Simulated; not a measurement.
# NdBi2Au4I, a composed functional +U: a self-consistent calculation at fixed positions

Program: an electronic-structure code (development build), plane waves with its own PAW datasets. The cell is a crystal's, with a point defect. It was generated, and needn't be a real material.

## Input

Lengths are in Å, energies in eV and positions fractional. Keys for the starting density, mixing and convergence are left out.

```yaml
crystal:
  lattice:
    - [4.35991, -0.040554, 0.001637]
    - [-0.040554, 4.38906, -0.058697]
    - [0.003843, -0.137778, 10.188061]
  atoms:
    - { symbol: Nd, position: [0.026245, 0.019146, 0.003795] }
    - { symbol: Bi, position: [0.489994, 0.499102, 0.723805] }
    - { symbol: Bi, position: [0.499818, 0.491587, 0.277077] }
    - { symbol: Au, position: [0.476107, 0.994542, 0.845109] }
    - { symbol: Au, position: [0.990415, 0.479956, 0.83342] }
    - { symbol: Au, position: [0.510518, 0.98902, 0.162116] }
    - { symbol: Au, position: [0.015769, 0.481403, 0.170712] }
    - { symbol: I, position: [0.995741, 0.009091, 0.501029] }
kpoints:
  mp_grid: { grid: [4, 4, 2], shift: [0.0, 0.0, 0.0] }
magnetization:
  spin_polarized: false
scf:
  occupations: { method: fermi_dirac, width: 0.1201 }
hamiltonian:
  pseudopotentials: { kind: paw }
  xc:
    exchange: { pbe: { weight: 1.0, kappa: 0.876, mu: 0.2647 } }
    correlation: { pbe: { weight: 1.0, beta: 0.087 } }
  hubbard:
    projectors: all-electron-ortho-atomic
    sites: [{ species: Nd, l: f, u_eff: 2.05 }]
total_charge: -1
basis:
  ecutwfc: 420
```

## Result

- Free energy: -92670.6675 eV per cell, -11583.8334 eV per atom (its zero depends on the PAW datasets)
- Energy extrapolated to zero smearing: -92670.5215 eV per cell
- Valence electrons: 138
- k-points at the start of the run: 20
- Spin: not polarised

Electrons near each atom are the smooth valence density's integral over a sphere (radii in Å: Nd 1.40, Bi 1.40, Au 1.40, I 1.40). The spheres may overlap, only waves up to 11 Å⁻¹ are summed, and the values aren't ionic charges.

| Atom | Electrons |
|---|---|
| Nd 1 | 12.11 |
| Bi 2 | 13.40 |
| Bi 3 | 13.47 |
| Au 4 | 18.33 |
| Au 5 | 18.34 |
| Au 6 | 18.34 |
| Au 7 | 18.40 |
| I 8 | 15.17 |

Eigenvalues of the Hubbard occupation matrices (for one spin):

- Nd 1 4f: 0.02 0.02 0.02 0.02 0.03 0.61 0.96

Long-wave Fourier components of the smooth valence density, as its integral over the cell times exp(-iG·r), in electrons:

| h k l | d, Å | Re | Im |
|---|---|---|---|
| 0 0 1 | 10.185 | 29.5 | -0.87 |
| 0 0 2 | 5.093 | -27.0 | 0.47 |
| 0 1 0 | 4.387 | 1.18 | -4.60 |
| 1 0 0 | 4.359 | 1.07 | -3.72 |
| 0 1 -1 | 4.069 | 1.31 | -0.88 |
| 1 0 1 | 4.008 | -0.78 | -2.44 |
| 1 0 -1 | 4.007 | -3.12 | -2.86 |
| 0 1 1 | 3.991 | 1.27 | -1.44 |
| 0 0 3 | 3.395 | -46.3 | 2.34 |
| 0 1 -2 | 3.369 | 37.5 | 0.45 |
| 1 0 2 | 3.312 | 32.4 | -0.33 |
| 1 0 -2 | 3.311 | 31.2 | 0.81 |
| 0 1 2 | 3.281 | 37.8 | -0.40 |
| 1 -1 0 | 3.121 | -14.2 | 4.24 |

This state isn't known to be the ground state.
